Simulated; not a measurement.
# Cd2Ge2Li4S8, r2SCAN: a self-consistent calculation at fixed positions

Program: an electronic-structure code (development build), plane waves with its own PAW datasets. The cell is a slab in vacuum. It was generated, and needn't be a real material.

## Input

Lengths are in Å, energies in eV and positions fractional. Keys for the starting density, mixing and convergence are left out.

```yaml
crystal:
  lattice:
    - [6.96885, 0.0, 0.0]
    - [-0.017787, -7.881973, 0.0]
    - [0.0, 0.0, 15.227296]
  atoms:
    - { symbol: Cd, position: [0.84816, 0.016254, 0.143832] }
    - { symbol: Cd, position: [0.144588, 0.494071, 0.348175] }
    - { symbol: Ge, position: [0.82415, 0.503613, 0.137726] }
    - { symbol: Ge, position: [0.167748, 0.996407, 0.353998] }
    - { symbol: Li, position: [0.641752, 0.753215, 0.346102] }
    - { symbol: Li, position: [0.336196, 0.755466, 0.140572] }
    - { symbol: Li, position: [0.663542, 0.237906, 0.34817] }
    - { symbol: Li, position: [0.334117, 0.266247, 0.144494] }
    - { symbol: S, position: [0.875631, 0.005925, 0.316133] }
    - { symbol: S, position: [0.144269, 0.484597, 0.094461] }
    - { symbol: S, position: [0.663076, 0.699669, 0.084809] }
    - { symbol: S, position: [0.353344, 0.761983, 0.297861] }
    - { symbol: S, position: [0.661026, 0.259167, 0.084663] }
    - { symbol: S, position: [0.330293, 0.223472, 0.310591] }
    - { symbol: S, position: [0.802717, 0.503906, 0.285003] }
    - { symbol: S, position: [0.20073, 0.007703, 0.067127] }
kpoints:
  mp_grid: { grid: [3, 3, 1], shift: [0.5, 0.0, 0.0] }
magnetization:
  spin_polarized: false
scf:
  occupations: { method: fermi_dirac }
  lower_state_search: "off"
hamiltonian:
  pseudopotentials: { kind: paw }
  xc: r2scan
basis:
  ecutwfc: 500
```

## Result

- Free energy: -33218.0307 eV per cell, -2076.1269 eV per atom (its zero depends on the PAW datasets)
- Energy extrapolated to zero smearing: -33217.8741 eV per cell
- Valence electrons: 128
- k-points at the start of the run: 5
- Spin: not polarised

Electrons near each atom are the smooth valence density's integral over a sphere (radii in Å: Cd 1.40, Ge 1.40, Li 1.40, S 1.32). The spheres may overlap, only waves up to 11 Å⁻¹ are summed, and the values aren't ionic charges.

| Atom | Electrons |
|---|---|
| Cd 1 | 18.59 |
| Cd 2 | 18.56 |
| Ge 3 | 13.28 |
| Ge 4 | 13.11 |
| Li 5 | 2.86 |
| Li 6 | 2.74 |
| Li 7 | 2.67 |
| Li 8 | 2.82 |
| S 9 | 5.46 |
| S 10 | 5.21 |
| S 11 | 5.40 |
| S 12 | 5.32 |
| S 13 | 5.25 |
| S 14 | 5.38 |
| S 15 | 5.39 |
| S 16 | 5.06 |

Long-wave Fourier components of the smooth valence density, as the integral over the cell of the density times exp(-iG·r), in electrons:

| h k l | d, Å | Re | Im |
|---|---|---|---|
| 0 0 1 | 15.227 | 14.8 | -95.5 |
| 0 1 0 | 7.882 | -0.52 | -3.03 |
| 0 0 2 | 7.614 | -24.9 | -6.36 |
| 0 1 1 | 7.000 | 0.88 | -0.15 |
| 0 1 -1 | 7.000 | 4.74 | -2.16 |
| 1 0 0 | 6.969 | 27.4 | 0.05 |
| 1 0 1 | 6.337 | -0.67 | 4.73 |
| 1 0 -1 | 6.337 | -0.47 | 47.5 |
| 0 1 2 | 5.476 | 0.14 | -4.92 |
| 0 1 -2 | 5.476 | 2.64 | 4.12 |
| 1 -1 0 | 5.227 | 0.22 | 4.55 |
| 1 1 0 | 5.215 | 0.96 | -0.07 |
| 1 0 2 | 5.141 | 33.3 | 1.94 |
| 1 0 -2 | 5.141 | -46.6 | -0.12 |

This state isn't known to be the ground state.
